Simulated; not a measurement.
# Be3Te3, PBEsol: a self-consistent calculation at fixed positions

Program: an electronic-structure code (development build), plane waves with its own PAW datasets. The cell is a slab in vacuum. It was generated, and needn't be a real material.

## Input

Lengths are in Å, energies in eV and positions fractional. Keys for the starting density, mixing and convergence are left out.

```yaml
crystal:
  lattice:
    - [3.856458, 0.0, 0.0]
    - [1.873907, -3.251361, 0.0]
    - [0.0, 0.0, 18.934835]
  atoms:
    - { symbol: Be, position: [0.307022, 0.312564, 0.140487] }
    - { symbol: Be, position: [0.692601, 0.57231, 0.310634] }
    - { symbol: Be, position: [0.102765, 0.897288, 0.472413] }
    - { symbol: Te, position: [0.274872, 0.29199, 0.020801] }
    - { symbol: Te, position: [0.651433, 0.599189, 0.190096] }
    - { symbol: Te, position: [0.033638, 0.903415, 0.349617] }
kpoints:
  mp_grid: { grid: [5, 6, 1], shift: [0.5, 0.5, 0.0] }
magnetization:
  spin_polarized: false
scf:
  occupations: { method: fermi_dirac }
  lower_state_search: "off"
hamiltonian:
  pseudopotentials: { kind: paw }
  xc: pbesol
basis:
  ecutwfc: 420
```

## Result

- Free energy: -20973.0087 eV per cell, -3495.5014 eV per atom (its zero depends on the PAW datasets)
- Energy extrapolated to zero smearing: -20972.9592 eV per cell
- Valence electrons: 54
- k-points at the start of the run: 15
- Spin: not polarised

Electrons near each atom are the smooth valence density's integral over a sphere (radii in Å: Be 1.31, Te 1.40). The spheres may overlap, only waves up to 11 Å⁻¹ are summed, and the values aren't ionic charges.

| Atom | Electrons |
|---|---|
| Be 1 | 2.20 |
| Be 2 | 2.34 |
| Be 3 | 1.23 |
| Te 4 | 13.96 |
| Te 5 | 14.36 |
| Te 6 | 14.40 |

Long-wave Fourier components of the smooth valence density, as its integral over the cell times exp(-iG·r), in electrons:

| h k l | d, Å | Re | Im |
|---|---|---|---|
| 0 0 1 | 18.935 | 10.8 | -33.0 |
| 0 0 2 | 9.467 | -1.17 | 0.14 |
| 0 0 3 | 6.312 | 12.3 | -4.32 |
| 0 0 4 | 4.734 | 1.28 | -1.28 |
| 0 0 5 | 3.787 | 17.8 | 8.44 |
| 1 0 0 | 3.341 | 2.38 | -4.16 |
| 1 1 0 | 3.293 | 0.02 | -2.40 |
| 1 0 1 | 3.290 | -5.28 | -7.99 |
| 1 0 -1 | 3.290 | -14.7 | -3.96 |
| 0 1 0 | 3.251 | -3.04 | 1.91 |
| 1 1 1 | 3.244 | -21.2 | -7.26 |
| 1 1 -1 | 3.244 | -9.27 | 4.60 |
| 0 1 1 | 3.204 | -2.01 | -9.52 |
| 0 1 -1 | 3.204 | -19.2 | -13.4 |

This state isn't known to be the ground state.
